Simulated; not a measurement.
# H8Os2Mg4, PBE: a self-consistent calculation at fixed positions

Program: an electronic-structure code (development build), plane waves with its own PAW datasets. The cell is a known structure type with other elements put in, then strained and with its atoms displaced. It was generated, and needn't be a real material.

## Input

Lengths are in Å, energies in eV and positions fractional. Keys for the starting density, mixing and convergence are left out.

```yaml
crystal:
  lattice:
    - [3.505279, 4.331414, -0.052608]
    - [3.313435, -4.171636, 0.098971]
    - [-0.031924, 0.086927, -4.718943]
  atoms:
    - { symbol: H, position: [0.268758, 0.721104, 0.511614] }
    - { symbol: H, position: [0.731691, 0.278173, 0.000327] }
    - { symbol: H, position: [0.706855, 0.278792, 0.488211] }
    - { symbol: H, position: [0.283425, 0.710875, 0.991313] }
    - { symbol: Os, position: [0.148476, 0.863396, 0.753157] }
    - { symbol: Os, position: [0.863598, 0.130454, 0.249326] }
    - { symbol: H, position: [0.885574, 0.655313, 0.745025] }
    - { symbol: H, position: [0.118795, 0.356639, 0.246527] }
    - { symbol: H, position: [0.669342, 0.892241, 0.249931] }
    - { symbol: H, position: [0.336881, 0.125006, 0.744693] }
    - { symbol: Mg, position: [0.648316, 0.927726, 0.744654] }
    - { symbol: Mg, position: [0.344021, 0.073441, 0.246477] }
    - { symbol: Mg, position: [0.931213, 0.651078, 0.251767] }
    - { symbol: Mg, position: [0.060428, 0.358935, 0.750021] }
kpoints:
  mp_grid: { grid: [4, 4, 4], shift: [0.5, 0.0, 0.0] }
magnetization:
  spin_polarized: false
scf:
  occupations: { method: fermi_dirac }
  lower_state_search: "off"
hamiltonian:
  pseudopotentials: { kind: paw }
  xc: pbe
basis:
  ecutwfc: 420
```

## Result

- Free energy: -30594.1011 eV per cell, -2185.2929 eV per atom (its zero depends on the PAW datasets)
- Energy extrapolated to zero smearing: -30594.1010 eV per cell
- Valence electrons: 80
- k-points at the start of the run: 32
- Spin: not polarised

Electrons near each atom are the smooth valence density's integral over a sphere (radii in Å: H 0.66, Os 1.40, Mg 1.40). The spheres may overlap, only waves up to 11 Å⁻¹ are summed, and the values aren't ionic charges.

| Atom | Electrons |
|---|---|
| H 1 | 0.78 |
| H 2 | 0.71 |
| H 3 | 0.71 |
| H 4 | 0.71 |
| Os 5 | 15.58 |
| Os 6 | 15.54 |
| H 7 | 0.77 |
| H 8 | 0.75 |
| H 9 | 0.87 |
| H 10 | 0.80 |
| Mg 11 | 9.14 |
| Mg 12 | 9.15 |
| Mg 13 | 9.24 |
| Mg 14 | 9.25 |

Long-wave Fourier components of the smooth valence density, as its integral over the cell times exp(-iG·r), in electrons:

| h k l | d, Å | Re | Im |
|---|---|---|---|
| 1 0 0 | 5.439 | 22.7 | -0.49 |
| 0 1 0 | 5.198 | 22.4 | 0.58 |
| 0 0 1 | 4.716 | 0.08 | 0.05 |
| 1 -1 0 | 4.246 | -13.2 | -0.03 |
| 1 0 1 | 3.584 | 11.0 | -1.30 |
| 0 1 -1 | 3.553 | 10.9 | 0.55 |
| 1 0 -1 | 3.543 | -10.5 | 0.32 |
| 0 1 1 | 3.436 | -10.4 | -0.84 |
| 1 1 0 | 3.406 | -5.63 | -0.29 |
| 1 -1 1 | 3.215 | -6.58 | -2.52 |
| 1 -1 -1 | 3.099 | 6.93 | 2.06 |
| 1 1 -1 | 2.781 | -0.90 | -0.18 |
| 1 1 1 | 2.742 | 1.55 | -0.50 |
| 2 0 0 | 2.719 | -1.61 | 0.52 |

This state isn't known to be the ground state.
